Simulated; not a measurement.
# MnBaO3, a composed functional: a self-consistent calculation at fixed positions

Program: an electronic-structure code (development build), plane waves with its own PAW datasets. The cell is a known structure type with other elements put in, at an estimated volume. It was generated, and needn't be a real material.

## Input

Lengths are in Å, energies in eV and positions fractional. Keys for the starting density, mixing and convergence are left out.

```yaml
crystal:
  lattice:
    - [3.85025644, 0.0, 0.0]
    - [0.0, 3.85025644, 0.0]
    - [0.0, 0.0, 3.85025644]
  atoms:
    - { symbol: Mn, position: [0.0, 0.0, 0.0], spin: 4.5 }
    - { symbol: Ba, position: [0.5, 0.5, 0.5] }
    - { symbol: O, position: [0.5, 0.0, 0.0] }
    - { symbol: O, position: [0.0, 0.5, 0.0] }
    - { symbol: O, position: [0.0, 0.0, 0.5] }
kpoints:
  mp_grid: { grid: [3, 3, 3], shift: [0, 0, 0] }
magnetization:
  spin_polarized: true
scf:
  occupations: { method: fermi_dirac }
hamiltonian:
  pseudopotentials: { kind: paw }
  xc:
    exchange: pbe
    correlation: pbe
    exx: { coeff: 0.18, omega: 0.203 }
basis:
  ecutwfc: 420
```

## Result

The hybrid ran on the mesh above. Its free energy and density were then corrected to a 5×5×5 mesh, by adding the change that a PBE run showed between the two meshes.

- Free energy: -11555.8852 eV per cell, -2311.1770 eV per atom (its zero depends on the PAW datasets)
- Valence electrons: 43
- k-points at the start of the run: 4
- Spin: collinear
- Total spin moment of the cell: about 3.2 μB

Electrons near each atom are the smooth valence density's integral over a sphere (radii in Å: Mn 1.40, Ba 1.40, O 0.95). The spheres may overlap, only waves up to 11 Å⁻¹ are summed, and the values aren't ionic charges. The spin moments are the program's own, from other spheres that don't overlap.

| Atom | Electrons | Spin moment, μB |
|---|---|---|
| Mn 1 | 15.51 | 2.51 |
| Ba 2 | 7.50 | 0.01 |
| O 3 | 5.74 | 0.10 |
| O 4 | 5.74 | 0.10 |
| O 5 | 5.74 | 0.10 |

Long-wave Fourier components of the smooth valence density, as the integral over the cell of the density times exp(-iG·r), in electrons:

| h k l | d, Å | Re | Im |
|---|---|---|---|
| 0 0 1 | 3.850 | 11.5 | 0.00 |
| 0 1 0 | 3.850 | 11.5 | 0.00 |
| 1 0 0 | 3.850 | 11.5 | 0.00 |
| 0 1 1 | 2.723 | 8.11 | 0.00 |
| 0 1 -1 | 2.723 | 8.11 | 0.00 |
| 1 0 1 | 2.723 | 8.11 | 0.00 |
| 1 0 -1 | 2.723 | 8.11 | 0.00 |
| 1 1 0 | 2.723 | 8.11 | 0.00 |
| 1 -1 0 | 2.723 | 8.11 | 0.00 |
| 1 1 1 | 2.223 | -3.81 | 0.00 |
| 1 1 -1 | 2.223 | -3.81 | 0.00 |
| 1 -1 1 | 2.223 | -3.81 | 0.00 |
| 1 -1 -1 | 2.223 | -3.81 | 0.00 |
| 0 0 2 | 1.925 | 16.4 | 0.00 |

This state isn't known to be the ground state. The atoms' spin moments are those before the correction to the finer mesh.
